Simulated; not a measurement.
# La2Au2Ge2, r2SCAN: a self-consistent calculation at fixed positions

Program: an electronic-structure code (development build), plane waves with its own PAW datasets. The cell is strained, with displaced atoms. It was generated, and needn't be a real material.

## Input

Lengths are in Å, energies in eV and positions fractional. Keys for the starting density, mixing and convergence are left out.

```yaml
crystal:
  lattice:
    - [4.611445, 0.003089, -0.00594]
    - [-2.303048, 3.993901, 0.001407]
    - [-0.010864, -0.003301, 8.461684]
  atoms:
    - { symbol: La, position: [0.965615, 0.975753, 0.00646] }
    - { symbol: La, position: [0.987433, 0.985392, 0.513081] }
    - { symbol: Au, position: [0.310341, 0.65183, 0.246039] }
    - { symbol: Au, position: [0.674468, 0.347184, 0.740207] }
    - { symbol: Ge, position: [0.336054, 0.692393, 0.772499] }
    - { symbol: Ge, position: [0.686708, 0.347506, 0.282485] }
kpoints:
  mp_grid: { grid: [5, 5, 2], shift: [0.5, 0.0, 0.5] }
magnetization:
  spin_polarized: false
scf:
  occupations: { method: fermi_dirac }
  lower_state_search: "off"
hamiltonian:
  pseudopotentials: { kind: paw }
  xc: r2scan
basis:
  ecutwfc: 500
```

## Result

- Free energy: -47467.6712 eV per cell, -7911.2785 eV per atom (its zero depends on the PAW datasets)
- Energy extrapolated to zero smearing: -47467.6457 eV per cell
- Valence electrons: 88
- k-points at the start of the run: 25
- Spin: not polarised

Electrons near each atom are the smooth valence density's integral over a sphere (radii in Å: La 1.40, Au 1.40, Ge 1.40). The spheres may overlap, only waves up to 11 Å⁻¹ are summed, and the values aren't ionic charges.

| Atom | Electrons |
|---|---|
| La 1 | 8.07 |
| La 2 | 8.08 |
| Au 3 | 17.90 |
| Au 4 | 17.94 |
| Ge 5 | 12.94 |
| Ge 6 | 12.94 |

Long-wave Fourier components of the smooth valence density, as the integral over the cell of the density times exp(-iG·r), in electrons:

| h k l | d, Å | Re | Im |
|---|---|---|---|
| 0 0 1 | 8.462 | -1.46 | 0.50 |
| 0 0 2 | 4.231 | -38.5 | 3.64 |
| 1 0 0 | 3.996 | -10.5 | 1.89 |
| 0 1 0 | 3.995 | -15.4 | 2.73 |
| 1 -1 0 | 3.992 | -15.8 | -1.04 |
| 1 0 -1 | 3.617 | 6.01 | -1.36 |
| 0 1 -1 | 3.614 | -2.59 | 1.96 |
| 1 -1 -1 | 3.613 | -5.68 | 4.23 |
| 0 1 1 | 3.612 | 4.53 | 7.09 |
| 1 0 1 | 3.610 | -5.58 | -6.05 |
| 1 -1 1 | 3.608 | 6.50 | 4.77 |
| 1 0 -2 | 2.909 | 25.1 | 4.29 |
| 1 -1 -2 | 2.906 | 28.7 | 4.48 |
| 0 1 -2 | 2.906 | 28.6 | 2.38 |

This state isn't known to be the ground state.
